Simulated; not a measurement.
# Cu4Dy3Sn4, PBE: a self-consistent calculation at fixed positions

Program: an electronic-structure code (development build), plane waves with its own PAW datasets. The cell is a known structure type with other elements put in, then strained and with its atoms displaced. It was generated, and needn't be a real material.

## Input

Lengths are in Å, energies in eV and positions fractional. Keys for the starting density, mixing and convergence are left out.

```yaml
crystal:
  lattice:
    - [-0.006235, 0.0188, 4.482834]
    - [-0.013342, -7.025313, -0.029801]
    - [7.417504, 3.517232, -2.236868]
  atoms:
    - { symbol: Cu, position: [0.329281, 0.155002, 0.657593] }
    - { symbol: Cu, position: [0.668861, 0.848996, 0.337727] }
    - { symbol: Cu, position: [0.323983, 0.520754, 0.659531] }
    - { symbol: Cu, position: [0.675305, 0.48798, 0.348278] }
    - { symbol: Dy, position: [0.123047, 0.133883, 0.262318] }
    - { symbol: Dy, position: [0.864441, 0.867128, 0.735505] }
    - { symbol: Sn, position: [0.209841, 0.71375, 0.437264] }
    - { symbol: Sn, position: [0.78492, 0.294108, 0.573603] }
    - { symbol: Dy, position: [0.995413, 0.500832, 0.993126] }
    - { symbol: Sn, position: [0.486258, 0.812863, 0.997625] }
    - { symbol: Sn, position: [0.508643, 0.195337, 0.004435] }
kpoints:
  mp_grid: { grid: [4, 3, 3], shift: [0.0, 0.5, 0.0] }
magnetization:
  spin_polarized: false
scf:
  occupations: { method: fermi_dirac }
  lower_state_search: "off"
hamiltonian:
  pseudopotentials: { kind: paw }
  xc: pbe
basis:
  ecutwfc: 420
```

## Result

- Free energy: -82407.8802 eV per cell, -7491.6255 eV per atom (its zero depends on the PAW datasets)
- Energy extrapolated to zero smearing: -82406.6594 eV per cell
- Valence electrons: 192
- k-points at the start of the run: 19
- Spin: not polarised

Electrons near each atom are the smooth valence density's integral over a sphere (radii in Å: Cu 1.40, Dy 1.40, Sn 1.40). The spheres may overlap, only waves up to 11 Å⁻¹ are summed, and the values aren't ionic charges.

| Atom | Electrons |
|---|---|
| Cu 1 | 18.51 |
| Cu 2 | 18.48 |
| Cu 3 | 18.59 |
| Cu 4 | 18.56 |
| Dy 5 | 17.91 |
| Dy 6 | 17.93 |
| Sn 7 | 12.42 |
| Sn 8 | 12.44 |
| Dy 9 | 17.88 |
| Sn 10 | 12.54 |
| Sn 11 | 12.52 |

Long-wave Fourier components of the smooth valence density, as its integral over the cell times exp(-iG·r), in electrons:

| h k l | d, Å | Re | Im |
|---|---|---|---|
| 0 0 1 | 7.408 | -22.2 | 1.60 |
| 0 1 -1 | 6.357 | -1.16 | 1.29 |
| 0 1 0 | 6.338 | -6.32 | 0.66 |
| 1 0 -1 | 4.294 | -12.8 | -0.12 |
| 1 0 0 | 4.287 | -10.1 | 0.92 |
| 0 1 -2 | 4.047 | 6.22 | 1.70 |
| 0 1 1 | 4.033 | 8.32 | -2.41 |
| 1 -1 0 | 3.793 | 12.2 | 0.19 |
| 1 1 -1 | 3.764 | 15.8 | 0.35 |
| 0 0 2 | 3.704 | -7.66 | -0.06 |
| 0 2 -1 | 3.513 | 5.85 | 0.64 |
| 1 -1 -1 | 3.377 | -20.6 | 1.75 |
| 1 -1 1 | 3.376 | -20.6 | -0.93 |
| 1 1 -2 | 3.362 | -19.5 | 0.50 |

This state isn't known to be the ground state.
